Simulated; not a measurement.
# Ir2S4, r2SCAN: a self-consistent calculation at fixed positions

Program: an electronic-structure code (development build), plane waves with its own PAW datasets. The cell is a known structure type with other elements put in, at an estimated volume. It was generated, and needn't be a real material.

## Input

Lengths are in Å, energies in eV and positions fractional. Keys for the starting density, mixing and convergence are left out.

```yaml
crystal:
  lattice:
    - [5.590861, 0.0, 0.0]
    - [0.0, 5.590861, 0.0]
    - [0.0, 0.0, 3.909867]
  atoms:
    - { symbol: Ir, position: [0.0, 0.0, 0.0] }
    - { symbol: Ir, position: [0.5, 0.5, 0.5] }
    - { symbol: S, position: [0.3077, 0.3077, 0.0] }
    - { symbol: S, position: [0.1923, 0.8077, 0.5] }
    - { symbol: S, position: [0.6923, 0.6923, 0.0] }
    - { symbol: S, position: [0.8077, 0.1923, 0.5] }
kpoints:
  mp_grid: { grid: [3, 3, 5], shift: [0.5, 0.5, 0.0] }
magnetization:
  spin_polarized: false
scf:
  occupations: { method: fermi_dirac, width: 0.0406 }
  lower_state_search: "off"
hamiltonian:
  pseudopotentials: { kind: paw }
  xc: r2scan
basis:
  ecutwfc: 500
```

## Result

- Free energy: -27521.2961 eV per cell, -4586.8827 eV per atom (its zero depends on the PAW datasets)
- Energy extrapolated to zero smearing: -27521.2729 eV per cell
- Valence electrons: 58
- k-points at the start of the run: 9
- Spin: not polarised

Electrons near each atom are the smooth valence density's integral over a sphere (radii in Å: Ir 1.40, S 1.32). The spheres may overlap, only waves up to 11 Å⁻¹ are summed, and the values aren't ionic charges.

| Atom | Electrons |
|---|---|
| Ir 1 | 15.85 |
| Ir 2 | 15.85 |
| S 3 | 5.29 |
| S 4 | 5.29 |
| S 5 | 5.29 |
| S 6 | 5.29 |

Long-wave Fourier components of the smooth valence density, as its integral over the cell times exp(-iG·r), in electrons:

| h k l | d, Å | Re | Im |
|---|---|---|---|
| 1 1 0 | 3.953 | 26.0 | 0.00 |
| 1 -1 0 | 3.953 | 26.0 | 0.00 |
| 0 1 1 | 3.204 | 16.9 | 0.00 |
| 0 1 -1 | 3.204 | 16.9 | 0.00 |
| 1 0 1 | 3.204 | 16.9 | 0.00 |
| 1 0 -1 | 3.204 | 16.9 | 0.00 |
| 0 2 0 | 2.795 | 11.8 | 0.00 |
| 2 0 0 | 2.795 | 11.8 | 0.00 |
| 1 1 1 | 2.780 | -7.70 | 0.00 |
| 1 1 -1 | 2.780 | -7.70 | 0.00 |
| 1 -1 1 | 2.780 | 7.70 | 0.00 |
| 1 -1 -1 | 2.780 | 7.70 | 0.00 |
| 1 2 0 | 2.500 | 4.34 | 0.00 |
| 1 -2 0 | 2.500 | -4.34 | 0.00 |

This state isn't known to be the ground state.
